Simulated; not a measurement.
# Cs2MoBr6Na, HSE06: a self-consistent calculation at fixed positions

Program: an electronic-structure code (development build), plane waves with its own PAW datasets. The cell is a known structure type with other elements put in, at an estimated volume. It was generated, and needn't be a real material.

## Input

Lengths are in Å, energies in eV and positions fractional. Keys for the starting density, mixing and convergence are left out.

```yaml
crystal:
  lattice:
    - [0.0, 5.432273, 5.432273]
    - [5.432273, 0.0, 5.432273]
    - [5.432273, 5.432273, 0.0]
  atoms:
    - { symbol: Cs, position: [0.75, 0.75, 0.75] }
    - { symbol: Cs, position: [0.25, 0.25, 0.25] }
    - { symbol: Mo, position: [0.5, 0.5, 0.5] }
    - { symbol: Br, position: [0.26496, 0.73504, 0.73504] }
    - { symbol: Br, position: [0.73504, 0.26496, 0.73504] }
    - { symbol: Br, position: [0.73504, 0.26496, 0.26496] }
    - { symbol: Br, position: [0.26496, 0.73504, 0.26496] }
    - { symbol: Br, position: [0.73504, 0.73504, 0.26496] }
    - { symbol: Br, position: [0.26496, 0.26496, 0.73504] }
    - { symbol: Na, position: [0.0, 0.0, 0.0] }
kpoints:
  mp_grid: { grid: [2, 2, 2], shift: [0, 0, 0] }
magnetization:
  spin_polarized: false
scf:
  occupations: { method: fermi_dirac }
hamiltonian:
  pseudopotentials: { kind: paw }
  xc: hse06
basis:
  ecutwfc: 420
```

## Result

The hybrid ran on the mesh above. Its free energy and density were then corrected to a 3×3×3 mesh, by adding the change that a PBE run showed between the two meshes.

- Free energy: -34517.9718 eV per cell, -3451.7972 eV per atom (its zero depends on the PAW datasets)
- Valence electrons: 83
- k-points at the start of the run: 3
- Spin: not polarised

Electrons near each atom are the smooth valence density's integral over a sphere (radii in Å: Cs 1.40, Mo 1.40, Br 1.40, Na 1.40). The spheres may overlap, only waves up to 11 Å⁻¹ are summed, and the values aren't ionic charges.

| Atom | Electrons |
|---|---|
| Cs 1 | 6.69 |
| Cs 2 | 6.69 |
| Mo 3 | 12.48 |
| Br 4 | 6.16 |
| Br 5 | 6.16 |
| Br 6 | 6.16 |
| Br 7 | 6.16 |
| Br 8 | 6.16 |
| Br 9 | 6.16 |
| Na 10 | 8.25 |

Long-wave Fourier components of the smooth valence density, as its integral over the cell times exp(-iG·r), in electrons:

| h k l | d, Å | Re | Im |
|---|---|---|---|
| 0 0 1 | 6.273 | -7.06 | 0.00 |
| 0 1 0 | 6.273 | -7.06 | 0.00 |
| 1 0 0 | 6.273 | -7.06 | 0.00 |
| 1 1 1 | 6.273 | -7.06 | 0.00 |
| 0 1 1 | 5.432 | 17.8 | 0.00 |
| 1 0 1 | 5.432 | 17.8 | 0.00 |
| 1 1 0 | 5.432 | 17.8 | 0.00 |
| 0 1 -1 | 3.841 | 17.4 | 0.00 |
| 1 0 -1 | 3.841 | 17.4 | 0.00 |
| 1 1 2 | 3.841 | 17.4 | 0.00 |
| 1 2 1 | 3.841 | 17.4 | 0.00 |
| 1 -1 0 | 3.841 | 17.4 | 0.00 |
| 2 1 1 | 3.841 | 17.4 | 0.00 |
| 0 1 2 | 3.276 | -0.83 | 0.00 |

This state isn't known to be the ground state.
